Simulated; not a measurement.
# Th2N3, r2SCAN: a self-consistent calculation at fixed positions

Program: an electronic-structure code (development build), plane waves with its own PAW datasets. The cell matches entry 4328598 of the Crystallography Open Database, at 1.001 times its volume per atom.

## Input

Lengths are in Å, energies in eV and positions fractional. Keys for the starting density, mixing and convergence are left out.

```yaml
crystal:
  lattice:
    - [3.88702231, 0.0, 0.0]
    - [-1.94351116, 3.36625836, 0.0]
    - [0.0, 0.0, 6.18702308]
  atoms:
    - { symbol: Th, position: [0.3333, 0.6667, 0.24168] }
    - { symbol: Th, position: [0.6667, 0.3333, 0.75832] }
    - { symbol: "N", position: [0.0, 0.0, 0.0] }
    - { symbol: "N", position: [0.3333, 0.6667, 0.64973] }
    - { symbol: "N", position: [0.6667, 0.3333, 0.35027] }
kpoints:
  mp_grid: { grid: [5, 5, 3], shift: [0.0, 0.0, 0.5] }
magnetization:
  spin_polarized: false
scf:
  occupations: { method: fermi_dirac, width: 0.1486 }
  lower_state_search: "off"
hamiltonian:
  pseudopotentials: { kind: paw }
  xc: r2scan
basis:
  ecutwfc: 500
```

## Result

- Free energy: -27651.4006 eV per cell, -5530.2801 eV per atom (its zero depends on the PAW datasets)
- Energy extrapolated to zero smearing: -27651.2842 eV per cell
- Valence electrons: 39
- k-points at the start of the run: 24
- Spin: not polarised

Electrons near each atom are the smooth valence density's integral over a sphere (radii in Å: Th 1.40, N 1.02). The spheres may overlap, only waves up to 11 Å⁻¹ are summed, and the values aren't ionic charges.

| Atom | Electrons |
|---|---|
| Th 1 | 8.67 |
| Th 2 | 8.67 |
| N 3 | 4.75 |
| N 4 | 4.94 |
| N 5 | 4.94 |

Long-wave Fourier components of the smooth valence density, as its integral over the cell times exp(-iG·r), in electrons:

| h k l | d, Å | Re | Im |
|---|---|---|---|
| 0 0 1 | 6.187 | 0.07 | 0.00 |
| 1 -1 0 | 3.366 | -4.81 | 0.00 |
| 0 1 0 | 3.366 | -4.80 | 0.00 |
| 1 0 0 | 3.366 | -4.80 | 0.00 |
| 0 0 2 | 3.094 | -6.91 | 0.00 |
| 1 -1 1 | 2.957 | 7.00 | 0.00 |
| 1 -1 -1 | 2.957 | 3.78 | 0.00 |
| 0 1 1 | 2.957 | 7.00 | 0.00 |
| 0 1 -1 | 2.957 | 3.78 | 0.00 |
| 1 0 1 | 2.957 | 3.78 | 0.00 |
| 1 0 -1 | 2.957 | 7.00 | 0.00 |
| 1 -1 2 | 2.278 | 9.87 | 0.00 |
| 1 -1 -2 | 2.278 | 0.61 | 0.00 |
| 0 1 2 | 2.278 | 9.87 | 0.00 |

This state isn't known to be the ground state.
